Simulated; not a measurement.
# Pb2CsAsS3, PBE: a self-consistent calculation at fixed positions

Program: an electronic-structure code (development build), plane waves with its own PAW datasets. The cell is a crystal's, with a point defect. It was generated, and needn't be a real material.

## Input

Lengths are in Å, energies in eV and positions fractional. Keys for the starting density, mixing and convergence are left out.

```yaml
crystal:
  lattice:
    - [6.191111, -0.048357, 0.023197]
    - [-1.739507, 6.122029, -0.218031]
    - [-1.654814, -2.482121, 5.94243]
  atoms:
    - { symbol: Pb, position: [0.008875, 0.979981, 0.593235] }
    - { symbol: Pb, position: [0.584788, 0.996064, 0.981745] }
    - { symbol: Cs, position: [0.017746, 0.584749, 0.998889] }
    - { symbol: As, position: [0.440437, 0.41476, 0.429303] }
    - { symbol: S, position: [0.400637, 0.435061, 0.056128] }
    - { symbol: S, position: [0.069688, 0.373117, 0.37455] }
    - { symbol: S, position: [0.448466, 0.045106, 0.424226] }
kpoints:
  mp_grid: { grid: [3, 3, 3], shift: [0.0, 0.0, 0.0] }
magnetization:
  spin_polarized: false
scf:
  occupations: { method: fermi_dirac }
  lower_state_search: "off"
hamiltonian:
  pseudopotentials: { kind: paw }
  xc: pbe
total_charge: -2
basis:
  ecutwfc: 420
```

## Result

- Free energy: -37032.7033 eV per cell, -5290.3862 eV per atom (its zero depends on the PAW datasets)
- Energy extrapolated to zero smearing: -37032.6182 eV per cell
- Valence electrons: 72
- k-points at the start of the run: 14
- Spin: not polarised

Electrons near each atom are the smooth valence density's integral over a sphere (radii in Å: Pb 1.40, Cs 1.40, As 1.40, S 1.32). The spheres may overlap, only waves up to 11 Å⁻¹ are summed, and the values aren't ionic charges.

| Atom | Electrons |
|---|---|
| Pb 1 | 11.94 |
| Pb 2 | 11.96 |
| Cs 3 | 6.82 |
| As 4 | 14.19 |
| S 5 | 5.30 |
| S 6 | 5.43 |
| S 7 | 5.29 |

Long-wave Fourier components of the smooth valence density, as its integral over the cell times exp(-iG·r), in electrons:

| h k l | d, Å | Re | Im |
|---|---|---|---|
| 0 0 1 | 5.859 | -6.75 | -5.30 |
| 0 1 0 | 5.551 | 2.80 | -8.38 |
| 1 0 0 | 5.529 | -8.46 | -6.72 |
| 0 1 -1 | 5.281 | 8.14 | -3.98 |
| 1 0 -1 | 5.049 | 0.86 | -0.71 |
| 1 -1 0 | 5.018 | 7.86 | 2.09 |
| 1 -1 1 | 3.901 | -21.4 | 6.58 |
| 1 1 -1 | 3.743 | -20.8 | -2.25 |
| 1 -1 -1 | 3.728 | -23.5 | 5.95 |
| 1 0 1 | 3.441 | -7.29 | 16.3 |
| 0 1 1 | 3.384 | -2.80 | 18.0 |
| 1 1 0 | 3.322 | 0.34 | 16.5 |
| 0 1 -2 | 3.202 | -5.22 | 7.83 |
| 1 0 -2 | 3.101 | -12.0 | 13.2 |

This state isn't known to be the ground state.
